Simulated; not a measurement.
# La2Ni2Mg4, r2SCAN0: a self-consistent calculation at fixed positions

Program: an electronic-structure code (development build), plane waves with its own PAW datasets. The cell is strained, with displaced atoms. It was generated, and needn't be a real material.

## Input

Lengths are in Å, energies in eV and positions fractional. Keys for the starting density, mixing and convergence are left out.

```yaml
crystal:
  lattice:
    - [4.169461, 0.014935, -0.126025]
    - [2.066528, -5.130286, -0.204786]
    - [0.24927, -0.230075, -8.494672]
  atoms:
    - { symbol: La, position: [0.420375, 0.136572, 0.733592] }
    - { symbol: La, position: [0.557423, 0.88786, 0.240265] }
    - { symbol: Ni, position: [0.70412, 0.557897, 0.739125] }
    - { symbol: Ni, position: [0.22822, 0.458039, 0.244753] }
    - { symbol: Mg, position: [0.122547, 0.657223, 0.957086] }
    - { symbol: Mg, position: [0.828321, 0.330189, 0.446364] }
    - { symbol: Mg, position: [0.830892, 0.295995, 0.063754] }
    - { symbol: Mg, position: [0.16936, 0.695924, 0.555312] }
kpoints:
  mp_grid: { grid: [3, 2, 1], shift: [0, 0, 0] }
magnetization:
  spin_polarized: false
scf:
  occupations: { method: fermi_dirac, width: 0.106 }
hamiltonian:
  pseudopotentials: { kind: paw }
  xc: r2scan0
basis:
  ecutwfc: 500
```

## Result

The hybrid ran on the mesh above. Its free energy and density were then corrected to a 5×4×2 mesh, by adding the change that an r2SCAN run showed between the two meshes.

- Free energy: -31919.6934 eV per cell, -3989.9617 eV per atom (its zero depends on the PAW datasets)
- Valence electrons: 98
- k-points at the start of the run: 4
- Spin: not polarised

Electrons near each atom are the smooth valence density's integral over a sphere (radii in Å: La 1.40, Ni 1.38, Mg 1.40). The spheres may overlap, only waves up to 11 Å⁻¹ are summed, and the values aren't ionic charges.

| Atom | Electrons |
|---|---|
| La 1 | 8.14 |
| La 2 | 8.16 |
| Ni 3 | 17.59 |
| Ni 4 | 17.65 |
| Mg 5 | 8.99 |
| Mg 6 | 9.03 |
| Mg 7 | 9.00 |
| Mg 8 | 9.01 |

Long-wave Fourier components of the smooth valence density, as its integral over the cell times exp(-iG·r), in electrons:

| h k l | d, Å | Re | Im |
|---|---|---|---|
| 0 0 1 | 8.474 | -1.00 | -1.14 |
| 0 1 0 | 5.132 | -34.9 | 0.26 |
| 0 1 1 | 4.501 | -10.4 | -1.01 |
| 0 1 -1 | 4.286 | 10.9 | -0.76 |
| 0 0 2 | 4.237 | -18.1 | -7.06 |
| 1 0 0 | 3.871 | 4.65 | 0.24 |
| 1 1 0 | 3.846 | -1.10 | 0.31 |
| 1 1 1 | 3.606 | 14.3 | 7.46 |
| 1 0 1 | 3.569 | -13.7 | -6.01 |
| 1 0 -1 | 3.476 | 18.3 | 5.63 |
| 1 1 -1 | 3.406 | -18.8 | 0.71 |
| 0 1 2 | 3.359 | 11.4 | 0.27 |
| 0 1 -2 | 3.182 | 10.8 | -0.79 |
| 1 1 2 | 2.962 | 23.5 | 0.97 |

This state isn't known to be the ground state.
